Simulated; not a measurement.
# Na6Mo2O6F2, r2SCAN: a self-consistent calculation at fixed positions

Program: an electronic-structure code (development build), plane waves with its own PAW datasets. The cell is a known structure type with other elements put in, at an estimated volume. It was generated, and needn't be a real material.

## Input

Lengths are in Å, energies in eV and positions fractional. Keys for the starting density, mixing and convergence are left out.

```yaml
crystal:
  lattice:
    - [7.353012, 0.0, 0.0]
    - [0.0, 6.341837, 0.0]
    - [0.0, 0.0, 5.721636]
  atoms:
    - { symbol: Na, position: [0.244, 0.3277, 0.984] }
    - { symbol: Na, position: [0.256, 0.6723, 0.484] }
    - { symbol: Na, position: [0.756, 0.3277, 0.984] }
    - { symbol: Na, position: [0.744, 0.6723, 0.484] }
    - { symbol: Mo, position: [0.0, 0.8257, 0.0] }
    - { symbol: Mo, position: [0.5, 0.1743, 0.5] }
    - { symbol: O, position: [0.2056, 0.6902, 0.8975] }
    - { symbol: O, position: [0.2944, 0.3098, 0.3975] }
    - { symbol: O, position: [0.7944, 0.6902, 0.8975] }
    - { symbol: O, position: [0.7056, 0.3098, 0.3975] }
    - { symbol: Na, position: [0.5, 0.8386, 0.981] }
    - { symbol: Na, position: [0.0, 0.1614, 0.481] }
    - { symbol: F, position: [0.5, 0.173, 0.8194] }
    - { symbol: F, position: [0.0, 0.827, 0.3194] }
    - { symbol: O, position: [0.0, 0.101, 0.8975] }
    - { symbol: O, position: [0.5, 0.899, 0.3975] }
kpoints:
  mp_grid: { grid: [3, 3, 3], shift: [0.0, 0.0, 0.5] }
magnetization:
  spin_polarized: false
scf:
  occupations: { method: fermi_dirac }
  lower_state_search: "off"
hamiltonian:
  pseudopotentials: { kind: paw }
  xc: r2scan
basis:
  ecutwfc: 500
```

## Result

- Free energy: -23904.6122 eV per cell, -1494.0383 eV per atom (its zero depends on the PAW datasets)
- Energy extrapolated to zero smearing: -23904.3467 eV per cell
- Valence electrons: 132
- k-points at the start of the run: 8
- Spin: not polarised

Electrons near each atom are the smooth valence density's integral over a sphere (radii in Å: Na 1.40, Mo 1.40, O 0.95, F 0.96). The spheres may overlap, only waves up to 11 Å⁻¹ are summed, and the values aren't ionic charges.

| Atom | Electrons |
|---|---|
| Na 1 | 8.34 |
| Na 2 | 8.34 |
| Na 3 | 8.34 |
| Na 4 | 8.34 |
| Mo 5 | 13.89 |
| Mo 6 | 13.89 |
| O 7 | 5.71 |
| O 8 | 5.71 |
| O 9 | 5.71 |
| O 10 | 5.71 |
| Na 11 | 8.31 |
| Na 12 | 8.31 |
| F 13 | 6.84 |
| F 14 | 6.84 |
| O 15 | 5.72 |
| O 16 | 5.72 |

Long-wave Fourier components of the smooth valence density, as its integral over the cell times exp(-iG·r), in electrons:

| h k l | d, Å | Re | Im |
|---|---|---|---|
| 0 1 0 | 6.342 | 11.1 | 0.00 |
| 1 1 0 | 4.802 | 0.00 | 15.0 |
| 1 -1 0 | 4.802 | 0.00 | -15.0 |
| 1 0 1 | 4.516 | 14.8 | -2.90 |
| 1 0 -1 | 4.516 | 14.8 | 2.90 |
| 0 1 1 | 4.248 | 2.95 | 10.1 |
| 0 1 -1 | 4.248 | -2.95 | 10.1 |
| 1 1 1 | 3.678 | 2.79 | -2.34 |
| 1 1 -1 | 3.678 | 2.79 | 2.34 |
| 1 -1 1 | 3.678 | 2.79 | -2.34 |
| 1 -1 -1 | 3.678 | 2.79 | 2.34 |
| 2 0 0 | 3.676 | 8.46 | 0.00 |
| 2 1 0 | 3.181 | 46.2 | 0.00 |
| 2 -1 0 | 3.181 | 46.2 | 0.00 |

This state isn't known to be the ground state.
